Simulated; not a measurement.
# HfP2, PBE +U with spin-orbit coupling: a self-consistent calculation at fixed positions

Program: an electronic-structure code (development build), plane waves with its own PAW datasets. The cell is a known structure type with other elements put in, at an estimated volume. It was generated, and needn't be a real material.

## Input

Lengths are in Å, energies in eV and positions fractional. Keys for the starting density, mixing and convergence are left out.

```yaml
crystal:
  lattice:
    - [0.0, 3.059284, 3.059284]
    - [3.059284, 0.0, 3.059284]
    - [3.059284, 3.059284, 0.0]
  atoms:
    - { symbol: Hf, position: [0.0, 0.0, 0.0] }
    - { symbol: P, position: [0.25, 0.25, 0.25] }
    - { symbol: P, position: [0.75, 0.75, 0.75] }
kpoints:
  mp_grid: { grid: [5, 5, 5], shift: [0.0, 0.0, 0.0] }
magnetization:
  noncollinear: true
  spin_orbit: true
scf:
  occupations: { method: fermi_dirac }
hamiltonian:
  pseudopotentials: { kind: paw_fr }
  xc: pbe
  hubbard:
    projectors: all-electron-ortho-atomic
    sites: [{ species: Hf, l: d, u_eff: 4.34 }]
basis:
  ecutwfc: 420
```

## Result

- Free energy: -17247.9834 eV per cell, -5749.3278 eV per atom (its zero depends on the PAW datasets)
- Energy extrapolated to zero smearing: -17247.9322 eV per cell
- Valence electrons: 36
- k-points at the start of the run: 10
- Spin: spinor wavefunctions, with every site's spin moment under 0.01 μB

Electrons near each atom are the smooth valence density's integral over a sphere (radii in Å: Hf 1.40, P 1.39). The spheres may overlap, only waves up to 11 Å⁻¹ are summed, and the values aren't ionic charges.

| Atom | Electrons |
|---|---|
| Hf 1 | 24.06 |
| P 2 | 4.64 |
| P 3 | 4.64 |

Eigenvalues of the Hubbard occupation matrices (spin and orbital together):

- Hf 1 5d: 0.12 0.12 0.12 0.12 0.37 0.37 0.40 0.40 0.40 0.40

Long-wave Fourier components of the smooth valence density, as the integral over the cell of the density times exp(-iG·r), in electrons:

| h k l | d, Å | Re | Im |
|---|---|---|---|
| 0 0 1 | 3.533 | 19.1 | 0.00 |
| 0 1 0 | 3.533 | 19.1 | 0.00 |
| 1 0 0 | 3.533 | 19.1 | 0.00 |
| 1 1 1 | 3.533 | 19.1 | 0.00 |
| 0 1 1 | 3.059 | 13.7 | 0.00 |
| 1 0 1 | 3.059 | 13.7 | 0.00 |
| 1 1 0 | 3.059 | 13.7 | 0.00 |
| 0 1 -1 | 2.163 | 14.4 | 0.00 |
| 1 0 -1 | 2.163 | 14.4 | 0.00 |
| 1 1 2 | 2.163 | 14.4 | 0.00 |
| 1 -1 0 | 2.163 | 14.4 | 0.00 |
| 1 2 1 | 2.163 | 14.4 | 0.00 |
| 2 1 1 | 2.163 | 14.4 | 0.00 |
| 0 1 2 | 1.845 | 10.9 | 0.00 |

This state isn't known to be the ground state.
